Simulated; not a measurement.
# B5Ce2, PBE: a self-consistent calculation at fixed positions

Program: an electronic-structure code (development build), plane waves with its own PAW datasets. The cell is a known structure type with other elements put in, then strained and with its atoms displaced. It was generated, and needn't be a real material.

## Input

Lengths are in Å, energies in eV and positions fractional. Keys for the starting density, mixing and convergence are left out.

```yaml
crystal:
  lattice:
    - [1.763567, 2.977824, -0.007865]
    - [-1.776305, 2.985178, -0.037565]
    - [0.073062, -2.048441, 8.007454]
  atoms:
    - { symbol: B, position: [0.195435, 0.164911, 0.535361] }
    - { symbol: B, position: [0.812327, 0.798004, 0.443506] }
    - { symbol: B, position: [0.389156, 0.303965, 0.016486] }
    - { symbol: B, position: [0.698642, 0.569918, 0.979002] }
    - { symbol: B, position: [0.49848, 0.546782, 0.521261] }
    - { symbol: Ce, position: [0.090595, 0.078467, 0.218011] }
    - { symbol: Ce, position: [0.90169, 0.936387, 0.777074] }
kpoints:
  mp_grid: { grid: [6, 6, 3], shift: [0.5, 0.5, 0.5] }
magnetization:
  spin_polarized: false
scf:
  occupations: { method: fermi_dirac }
  lower_state_search: "off"
hamiltonian:
  pseudopotentials: { kind: paw }
  xc: pbe
basis:
  ecutwfc: 420
```

## Result

- Free energy: -13929.9531 eV per cell, -1989.9933 eV per atom (its zero depends on the PAW datasets)
- Energy extrapolated to zero smearing: -13929.8708 eV per cell
- Valence electrons: 39
- k-points at the start of the run: 54
- Spin: not polarised

Electrons near each atom are the smooth valence density's integral over a sphere (radii in Å: B 1.15, Ce 1.40). The spheres may overlap, only waves up to 11 Å⁻¹ are summed, and the values aren't ionic charges.

| Atom | Electrons |
|---|---|
| B 1 | 2.86 |
| B 2 | 2.79 |
| B 3 | 2.93 |
| B 4 | 2.95 |
| B 5 | 2.80 |
| Ce 6 | 9.63 |
| Ce 7 | 9.63 |

Long-wave Fourier components of the smooth valence density, as its integral over the cell times exp(-iG·r), in electrons:

| h k l | d, Å | Re | Im |
|---|---|---|---|
| 0 0 1 | 7.991 | 1.41 | 0.15 |
| 0 0 2 | 3.995 | -4.02 | -0.39 |
| 1 0 0 | 3.017 | 5.64 | 0.64 |
| 0 1 0 | 3.016 | 6.29 | -0.63 |
| 0 1 -1 | 2.971 | 3.30 | -1.27 |
| 1 1 -1 | 2.964 | 7.41 | -0.19 |
| 1 0 -1 | 2.940 | 4.62 | 0.81 |
| 1 1 0 | 2.883 | 3.07 | -0.76 |
| 1 0 1 | 2.717 | -3.56 | 0.17 |
| 0 1 1 | 2.693 | -2.82 | -1.28 |
| 1 1 -2 | 2.686 | -1.59 | -0.05 |
| 0 0 3 | 2.664 | -3.89 | 0.08 |
| 0 1 -2 | 2.599 | -4.81 | -0.05 |
| 1 0 -2 | 2.558 | -3.68 | -0.35 |

This state isn't known to be the ground state.
